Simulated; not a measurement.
# TiRb2Cl6, PBE +U: a self-consistent calculation at fixed positions

Program: an electronic-structure code (development build), plane waves with its own PAW datasets. The cell is a slab in vacuum. It was generated, and needn't be a real material.

## Input

Lengths are in Å, energies in eV and positions fractional. Keys for the starting density, mixing and convergence are left out.

```yaml
crystal:
  lattice:
    - [6.770964, 0.0, 0.0]
    - [3.261061, 5.931191, 0.0]
    - [0.0, 0.0, 15.225202]
  atoms:
    - { symbol: Ti, position: [0.168107, 0.177617, 0.194189] }
    - { symbol: Rb, position: [0.482135, 0.487763, 0.293504] }
    - { symbol: Rb, position: [0.801124, 0.876664, 0.103795] }
    - { symbol: Cl, position: [0.014143, 0.522924, 0.277523] }
    - { symbol: Cl, position: [0.444633, 0.074752, 0.282886] }
    - { symbol: Cl, position: [0.275779, 0.892483, 0.105793] }
    - { symbol: Cl, position: [0.780805, 0.404124, 0.102916] }
    - { symbol: Cl, position: [0.291952, 0.370001, 0.094128] }
    - { symbol: Cl, position: [0.030674, 0.995717, 0.280703] }
kpoints:
  mp_grid: { grid: [3, 3, 1], shift: [0.5, 0.5, 0.0] }
magnetization:
  spin_polarized: true
scf:
  occupations: { method: fermi_dirac }
hamiltonian:
  pseudopotentials: { kind: paw }
  xc: pbe
  hubbard:
    projectors: all-electron-ortho-atomic
    sites: [{ species: Ti, l: d, u_eff: 1.29 }]
basis:
  ecutwfc: 420
```

## Result

- Free energy: -15525.1546 eV per cell, -1725.0172 eV per atom (its zero depends on the PAW datasets)
- Energy extrapolated to zero smearing: -15525.1545 eV per cell
- Valence electrons: 72
- k-points at the start of the run: 5
- Spin: collinear, with every site's spin moment under 0.01 μB

Electrons near each atom are the smooth valence density's integral over a sphere (radii in Å: Ti 1.40, Rb 1.40, Cl 1.28). The spheres may overlap, only waves up to 11 Å⁻¹ are summed, and the values aren't ionic charges.

| Atom | Electrons |
|---|---|
| Ti 1 | 11.28 |
| Rb 2 | 7.47 |
| Rb 3 | 7.45 |
| Cl 4 | 6.25 |
| Cl 5 | 6.34 |
| Cl 6 | 6.29 |
| Cl 7 | 6.19 |
| Cl 8 | 6.22 |
| Cl 9 | 6.27 |

Eigenvalues of the Hubbard occupation matrices (spin up; spin down):

- Ti 1 3d: 0.17 0.18 0.20 0.34 0.36; 0.17 0.18 0.20 0.34 0.36

Long-wave Fourier components of the smooth valence density, as its integral over the cell times exp(-iG·r), in electrons:

| h k l | d, Å | Re | Im |
|---|---|---|---|
| 0 0 1 | 15.225 | 21.2 | -56.8 |
| 0 0 2 | 7.613 | -24.8 | -21.5 |
| 1 0 0 | 5.933 | 5.18 | -12.3 |
| 0 1 0 | 5.931 | 3.27 | -10.5 |
| 1 1 0 | 5.827 | -5.58 | -5.21 |
| 1 0 1 | 5.528 | -8.51 | -6.11 |
| 1 0 -1 | 5.528 | 14.6 | 3.19 |
| 0 1 1 | 5.527 | -7.33 | -5.32 |
| 0 1 -1 | 5.527 | 11.9 | 0.98 |
| 1 1 1 | 5.442 | -8.56 | 2.11 |
| 1 1 -1 | 5.442 | 1.75 | -7.37 |
| 0 0 3 | 5.075 | -2.40 | 1.44 |
| 1 0 2 | 4.680 | -5.97 | 4.53 |
| 1 0 -2 | 4.680 | -0.81 | 14.6 |

This state isn't known to be the ground state.
